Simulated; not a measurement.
# Cs2Cl6Re, a composed functional: a self-consistent calculation at fixed positions

Program: an electronic-structure code (development build), plane waves with its own PAW datasets. The cell matches entry 1539495 of the Crystallography Open Database, at 1.017 times its volume per atom.

## Input

Lengths are in Å, energies in eV and positions fractional. Keys for the starting density, mixing and convergence are left out.

```yaml
crystal:
  lattice:
    - [0.0, 5.157031, 5.157031]
    - [5.157031, 0.0, 5.157031]
    - [5.157031, 5.157031, 0.0]
  atoms:
    - { symbol: Cs, position: [0.25, 0.25, 0.25] }
    - { symbol: Cs, position: [0.75, 0.75, 0.75] }
    - { symbol: Cl, position: [0.7698, 0.2302, 0.2302] }
    - { symbol: Cl, position: [0.2302, 0.7698, 0.2302] }
    - { symbol: Cl, position: [0.2302, 0.7698, 0.7698] }
    - { symbol: Cl, position: [0.7698, 0.2302, 0.7698] }
    - { symbol: Cl, position: [0.2302, 0.2302, 0.7698] }
    - { symbol: Cl, position: [0.7698, 0.7698, 0.2302] }
    - { symbol: Re, position: [0.0, 0.0, 0.0] }
kpoints:
  mp_grid: { grid: [2, 2, 2], shift: [0, 0, 0] }
magnetization:
  spin_polarized: false
scf:
  occupations: { method: fermi_dirac, width: 0.0775 }
hamiltonian:
  pseudopotentials: { kind: paw }
  xc: { exchange: pbe, correlation: pbe, exx: { coeff: 0.227 } }
total_charge: -2
basis:
  ecutwfc: 420
```

## Result

The hybrid ran on the mesh above. Its free energy and density were then corrected to a 3×3×3 mesh, by adding the change that a PBE run showed between the two meshes.

- Free energy: -28697.5686 eV per cell, -3188.6187 eV per atom (its zero depends on the PAW datasets)
- Valence electrons: 77
- k-points at the start of the run: 3
- Spin: not polarised

Electrons near each atom are the smooth valence density's integral over a sphere (radii in Å: Cs 1.40, Cl 1.28, Re 1.40). The spheres may overlap, only waves up to 11 Å⁻¹ are summed, and the values aren't ionic charges.

| Atom | Electrons |
|---|---|
| Cs 1 | 6.73 |
| Cs 2 | 6.73 |
| Cl 3 | 6.35 |
| Cl 4 | 6.35 |
| Cl 5 | 6.35 |
| Cl 6 | 6.35 |
| Cl 7 | 6.35 |
| Cl 8 | 6.35 |
| Re 9 | 13.95 |

Long-wave Fourier components of the smooth valence density, as its integral over the cell times exp(-iG·r), in electrons:

| h k l | d, Å | Re | Im |
|---|---|---|---|
| 0 0 1 | 5.955 | 17.1 | 0.00 |
| 0 1 0 | 5.955 | 17.1 | 0.00 |
| 1 0 0 | 5.955 | 17.1 | 0.00 |
| 1 1 1 | 5.955 | 17.1 | 0.00 |
| 0 1 1 | 5.157 | 11.9 | 0.00 |
| 1 0 1 | 5.157 | 11.9 | 0.00 |
| 1 1 0 | 5.157 | 11.9 | 0.00 |
| 0 1 -1 | 3.647 | 9.66 | 0.00 |
| 1 0 -1 | 3.647 | 9.66 | 0.00 |
| 1 1 2 | 3.647 | 9.66 | 0.00 |
| 1 2 1 | 3.647 | 9.66 | 0.00 |
| 1 -1 0 | 3.647 | 9.66 | 0.00 |
| 2 1 1 | 3.647 | 9.66 | 0.00 |
| 0 1 2 | 3.110 | 7.73 | 0.00 |

This state isn't known to be the ground state.
